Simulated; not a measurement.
# H8Cl2N4Zn, a composed functional: a self-consistent calculation at fixed positions

Program: an electronic-structure code (development build), plane waves with its own PAW datasets. The cell is strained, with displaced atoms. It was generated, and needn't be a real material.

## Input

Lengths are in Å, energies in eV and positions fractional. Keys for the starting density, mixing and convergence are left out.

```yaml
crystal:
  lattice:
    - [4.452845, 3.89293, -0.017196]
    - [4.476855, -3.920184, -0.000515]
    - [1.106202, 0.005029, -3.867528]
  atoms:
    - { symbol: H, position: [0.333217, 0.000691, 0.453848] }
    - { symbol: H, position: [0.999004, 0.67311, 0.526109] }
    - { symbol: H, position: [0.678838, 0.024666, 0.541974] }
    - { symbol: H, position: [0.99182, 0.346361, 0.448058] }
    - { symbol: Cl, position: [0.297607, 0.282124, 0.995914] }
    - { symbol: Cl, position: [0.707571, 0.708689, 0.985642] }
    - { symbol: "N", position: [0.236783, 0.856459, 0.603907] }
    - { symbol: "N", position: [0.147184, 0.769368, 0.374324] }
    - { symbol: "N", position: [0.765612, 0.133858, 0.39226] }
    - { symbol: "N", position: [0.864469, 0.220802, 0.629627] }
    - { symbol: H, position: [0.390498, 0.757023, 0.675924] }
    - { symbol: H, position: [0.269756, 0.604107, 0.339807] }
    - { symbol: H, position: [0.614169, 0.251549, 0.354859] }
    - { symbol: H, position: [0.725877, 0.36989, 0.67358] }
    - { symbol: Zn, position: [0.987601, 0.014776, 0.995292] }
kpoints:
  mp_grid: { grid: [3, 3, 5], shift: [0.5, 0.0, 0.0] }
magnetization:
  spin_polarized: false
scf:
  occupations: { method: fermi_dirac }
  lower_state_search: "off"
hamiltonian:
  pseudopotentials: { kind: paw }
  xc: { exchange: pbe, correlation: lyp }
basis:
  ecutwfc: 420
```

## Result

- Free energy: -7147.4450 eV per cell, -476.4963 eV per atom (its zero depends on the PAW datasets)
- Energy extrapolated to zero smearing: -7147.4450 eV per cell
- Valence electrons: 54
- k-points at the start of the run: 23
- Spin: not polarised

Electrons near each atom are the smooth valence density's integral over a sphere (radii in Å: H 0.66, Cl 1.28, N 1.02, Zn 1.40). The spheres may overlap, only waves up to 11 Å⁻¹ are summed, and the values aren't ionic charges.

| Atom | Electrons |
|---|---|
| H 1 | 0.85 |
| H 2 | 0.83 |
| H 3 | 1.19 |
| H 4 | 0.75 |
| Cl 5 | 6.24 |
| Cl 6 | 6.23 |
| N 7 | 5.54 |
| N 8 | 5.45 |
| N 9 | 5.62 |
| N 10 | 5.37 |
| H 11 | 0.87 |
| H 12 | 0.75 |
| H 13 | 0.86 |
| H 14 | 0.77 |
| Zn 15 | 11.69 |

Long-wave Fourier components of the smooth valence density, as its integral over the cell times exp(-iG·r), in electrons:

| h k l | d, Å | Re | Im |
|---|---|---|---|
| 0 1 0 | 5.797 | 14.7 | -0.95 |
| 1 0 0 | 5.757 | 13.2 | 0.71 |
| 1 1 0 | 4.290 | 15.5 | 0.00 |
| 1 -1 0 | 3.906 | 4.85 | 1.67 |
| 0 0 1 | 3.865 | 3.46 | 0.80 |
| 1 0 1 | 3.533 | 2.36 | 1.01 |
| 0 1 1 | 3.530 | 3.38 | -0.72 |
| 1 1 1 | 3.374 | -0.56 | -0.47 |
| 0 1 -1 | 2.974 | 1.64 | -1.17 |
| 1 0 -1 | 2.961 | 3.37 | 0.61 |
| 0 2 0 | 2.899 | -5.71 | -2.40 |
| 2 0 0 | 2.878 | -5.76 | 1.71 |
| 1 -1 1 | 2.754 | 21.6 | 1.59 |
| 1 -1 -1 | 2.742 | 22.5 | 0.22 |

This state isn't known to be the ground state.
